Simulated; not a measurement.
# B2O6V2, PBE: a self-consistent calculation at fixed positions

Program: an electronic-structure code (development build), plane waves with its own PAW datasets. The cell is a slab in vacuum. It was generated, and needn't be a real material.

## Input

Lengths are in Å, energies in eV and positions fractional. Keys for the starting density, mixing and convergence are left out.

```yaml
crystal:
  lattice:
    - [4.598801, 0.0, 0.0]
    - [-1.985421, -4.902271, 0.0]
    - [0.0, 0.0, 15.107451]
  atoms:
    - { symbol: B, position: [0.412038, 0.656353, 0.103613] }
    - { symbol: B, position: [0.073437, 0.023586, 0.233516] }
    - { symbol: O, position: [0.132222, 0.667707, 0.103468] }
    - { symbol: O, position: [0.614721, 0.727588, 0.022977] }
    - { symbol: O, position: [0.517706, 0.58356, 0.181249] }
    - { symbol: O, position: [0.399874, 0.057043, 0.234991] }
    - { symbol: O, position: [0.525575, 0.187429, 0.053365] }
    - { symbol: O, position: [0.992762, 0.103174, 0.162421] }
    - { symbol: V, position: [0.04827, 0.95737, 0.036623], spin: 2.0 }
    - { symbol: V, position: [0.746627, 0.328881, 0.170798], spin: -2.0 }
kpoints:
  mp_grid: { grid: [4, 4, 1], shift: [0.0, 0.5, 0.0] }
magnetization:
  spin_polarized: true
scf:
  occupations: { method: gaussian, width: 0.0518 }
hamiltonian:
  pseudopotentials: { kind: paw }
  xc: pbe
basis:
  ecutwfc: 420
```

## Result

- Free energy: -9541.0151 eV per cell, -954.1015 eV per atom (its zero depends on the PAW datasets)
- Energy extrapolated to zero smearing: -9541.0150 eV per cell
- Valence electrons: 68
- k-points at the start of the run: 8
- Spin: collinear
- Total spin moment of the cell: about -4.0 μB

Electrons near each atom are the smooth valence density's integral over a sphere (radii in Å: B 1.15, O 0.95, V 1.40). The spheres may overlap, only waves up to 11 Å⁻¹ are summed, and the values aren't ionic charges. The spin moments are the program's own, from other spheres that don't overlap.

| Atom | Electrons | Spin moment, μB |
|---|---|---|
| B 1 | 5.18 | -0.01 |
| B 2 | 4.46 | -0.10 |
| O 3 | 5.93 | 0.01 |
| O 4 | 5.73 | 0.06 |
| O 5 | 5.81 | 0.02 |
| O 6 | 5.73 | 0.02 |
| O 7 | 5.50 | 0.26 |
| O 8 | 6.00 | 0.02 |
| V 9 | 12.21 | -1.51 |
| V 10 | 12.42 | -1.24 |

Long-wave Fourier components of the smooth valence density, as the integral over the cell of the density times exp(-iG·r), in electrons:

| h k l | d, Å | Re | Im |
|---|---|---|---|
| 0 0 1 | 15.107 | 43.3 | -41.5 |
| 0 0 2 | 7.554 | 1.95 | -39.5 |
| 0 0 3 | 5.036 | -10.1 | -11.7 |
| 0 1 0 | 4.902 | 9.33 | -2.33 |
| 0 1 1 | 4.663 | -0.40 | 0.44 |
| 0 1 -1 | 4.663 | 13.2 | 5.91 |
| 1 0 0 | 4.263 | -0.97 | 3.46 |
| 0 1 2 | 4.112 | 2.33 | 12.0 |
| 0 1 -2 | 4.112 | 8.40 | 11.0 |
| 1 0 1 | 4.102 | 4.62 | 4.52 |
| 1 0 -1 | 4.102 | -0.67 | 0.21 |
| 1 -1 0 | 4.058 | 3.50 | -10.0 |
| 1 -1 1 | 3.919 | -0.95 | -3.35 |
| 1 -1 -1 | 3.919 | 11.2 | -7.95 |

This state isn't known to be the ground state.
